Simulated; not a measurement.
# O4AgLa2, PBE: a self-consistent calculation at fixed positions

Program: an electronic-structure code (development build), plane waves with its own PAW datasets. The cell is a known structure type with other elements put in, at an estimated volume. It was generated, and needn't be a real material.

## Input

Lengths are in Å, energies in eV and positions fractional. Keys for the starting density, mixing and convergence are left out.

```yaml
crystal:
  lattice:
    - [-2.70293, 2.725098, 0.0]
    - [2.70293, 0.0, 6.635152]
    - [2.70293, 2.725098, 0.0]
  atoms:
    - { symbol: O, position: [0.0, 0.0, 0.5] }
    - { symbol: O, position: [0.5, 0.0, 0.0] }
    - { symbol: O, position: [0.182, 0.364, 0.818] }
    - { symbol: O, position: [0.818, 0.636, 0.182] }
    - { symbol: Ag, position: [0.0, 0.0, 0.0] }
    - { symbol: La, position: [0.362, 0.724, 0.638] }
    - { symbol: La, position: [0.638, 0.276, 0.362] }
kpoints:
  mp_grid: { grid: [5, 3, 5], shift: [0.5, 0.5, 0.5] }
magnetization:
  spin_polarized: false
scf:
  occupations: { method: methfessel_paxton, width: 0.1702 }
  lower_state_search: "off"
hamiltonian:
  pseudopotentials: { kind: paw }
  xc: pbe
basis:
  ecutwfc: 420
```

## Result

- Free energy: -22365.2063 eV per cell, -3195.0295 eV per atom (its zero depends on the PAW datasets)
- Energy extrapolated to zero smearing: -22365.2061 eV per cell
- Valence electrons: 65
- k-points at the start of the run: 24
- Spin: not polarised

Electrons near each atom are the smooth valence density's integral over a sphere (radii in Å: O 0.95, Ag 1.40, La 1.40). The spheres may overlap, only waves up to 11 Å⁻¹ are summed, and the values aren't ionic charges.

| Atom | Electrons |
|---|---|
| O 1 | 5.81 |
| O 2 | 5.81 |
| O 3 | 5.60 |
| O 4 | 5.60 |
| Ag 5 | 19.23 |
| La 6 | 8.18 |
| La 7 | 8.18 |

Long-wave Fourier components of the smooth valence density, as its integral over the cell times exp(-iG·r), in electrons:

| h k l | d, Å | Re | Im |
|---|---|---|---|
| 0 1 0 | 6.635 | 18.3 | 0.00 |
| 0 0 1 | 3.687 | 11.4 | 0.00 |
| 0 1 1 | 3.687 | 11.4 | 0.00 |
| 1 0 0 | 3.687 | 11.4 | 0.00 |
| 1 -1 0 | 3.687 | 11.4 | 0.00 |
| 0 2 0 | 3.318 | 12.8 | 0.00 |
| 0 1 -1 | 2.899 | 10.2 | 0.00 |
| 0 2 1 | 2.899 | 10.2 | 0.00 |
| 1 1 0 | 2.899 | 10.2 | 0.00 |
| 1 -2 0 | 2.899 | 10.2 | 0.00 |
| 1 0 1 | 2.725 | 18.6 | 0.00 |
| 1 -1 -1 | 2.703 | 18.4 | 0.00 |
| 1 1 1 | 2.521 | -3.17 | 0.00 |
| 1 -1 1 | 2.521 | -3.17 | 0.00 |

This state isn't known to be the ground state.
